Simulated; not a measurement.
# Pd4Lu4Pb2, PBE: a self-consistent calculation at fixed positions

Program: an electronic-structure code (development build), plane waves with its own PAW datasets. The cell is strained, with displaced atoms. It was generated, and needn't be a real material.

## Input

Lengths are in Å, energies in eV and positions fractional. Keys for the starting density, mixing and convergence are left out.

```yaml
crystal:
  lattice:
    - [7.738852, -0.01122, -0.020525]
    - [-0.01122, 7.738326, 0.005275]
    - [-0.009498, 0.002441, 3.566882]
  atoms:
    - { symbol: Pd, position: [0.36633, 0.900809, 0.001335] }
    - { symbol: Pd, position: [0.11546, 0.395714, 0.943326] }
    - { symbol: Pd, position: [0.610569, 0.127438, 0.024196] }
    - { symbol: Pd, position: [0.853523, 0.630123, 0.994629] }
    - { symbol: Lu, position: [0.179999, 0.664804, 0.597799] }
    - { symbol: Lu, position: [0.366763, 0.165578, 0.499424] }
    - { symbol: Lu, position: [0.848181, 0.298571, 0.59721] }
    - { symbol: Lu, position: [0.672787, 0.869295, 0.429657] }
    - { symbol: Pb, position: [0.985468, 0.983703, 0.991655] }
    - { symbol: Pb, position: [0.537356, 0.544562, 0.951855] }
kpoints:
  mp_grid: { grid: [3, 3, 5], shift: [0.5, 0.0, 0.0] }
magnetization:
  spin_polarized: false
scf:
  occupations: { method: fermi_dirac }
  lower_state_search: "off"
hamiltonian:
  pseudopotentials: { kind: paw }
  xc: pbe
basis:
  ecutwfc: 420
```

## Result

- Free energy: -110638.8482 eV per cell, -11063.8848 eV per atom (its zero depends on the PAW datasets)
- Energy extrapolated to zero smearing: -110638.7465 eV per cell
- Valence electrons: 200
- k-points at the start of the run: 23
- Spin: not polarised

Electrons near each atom are the smooth valence density's integral over a sphere (radii in Å: Pd 1.40, Lu 1.40, Pb 1.40). The spheres may overlap, only waves up to 11 Å⁻¹ are summed, and the values aren't ionic charges.

| Atom | Electrons |
|---|---|
| Pd 1 | 17.52 |
| Pd 2 | 17.47 |
| Pd 3 | 17.71 |
| Pd 4 | 17.45 |
| Lu 5 | 22.99 |
| Lu 6 | 23.04 |
| Lu 7 | 23.00 |
| Lu 8 | 23.09 |
| Pb 9 | 12.17 |
| Pb 10 | 12.16 |

Long-wave Fourier components of the smooth valence density, as its integral over the cell times exp(-iG·r), in electrons:

| h k l | d, Å | Re | Im |
|---|---|---|---|
| 1 0 0 | 7.739 | -4.14 | 5.78 |
| 0 1 0 | 7.738 | 9.75 | -0.70 |
| 1 -1 0 | 5.480 | -37.4 | 3.87 |
| 1 1 0 | 5.464 | -30.2 | 6.94 |
| 2 0 0 | 3.869 | -15.3 | 3.89 |
| 0 2 0 | 3.869 | -12.4 | -7.71 |
| 0 0 1 | 3.567 | 2.41 | 19.6 |
| 2 -1 0 | 3.465 | -21.0 | 22.8 |
| 1 -2 0 | 3.465 | 9.86 | -13.5 |
| 2 1 0 | 3.457 | 25.9 | -3.94 |
| 1 2 0 | 3.457 | -20.0 | 8.29 |
| 1 0 -1 | 3.246 | -6.94 | -13.6 |
| 0 1 1 | 3.241 | 0.09 | -12.3 |
| 0 1 -1 | 3.238 | -13.6 | 29.0 |

This state isn't known to be the ground state.
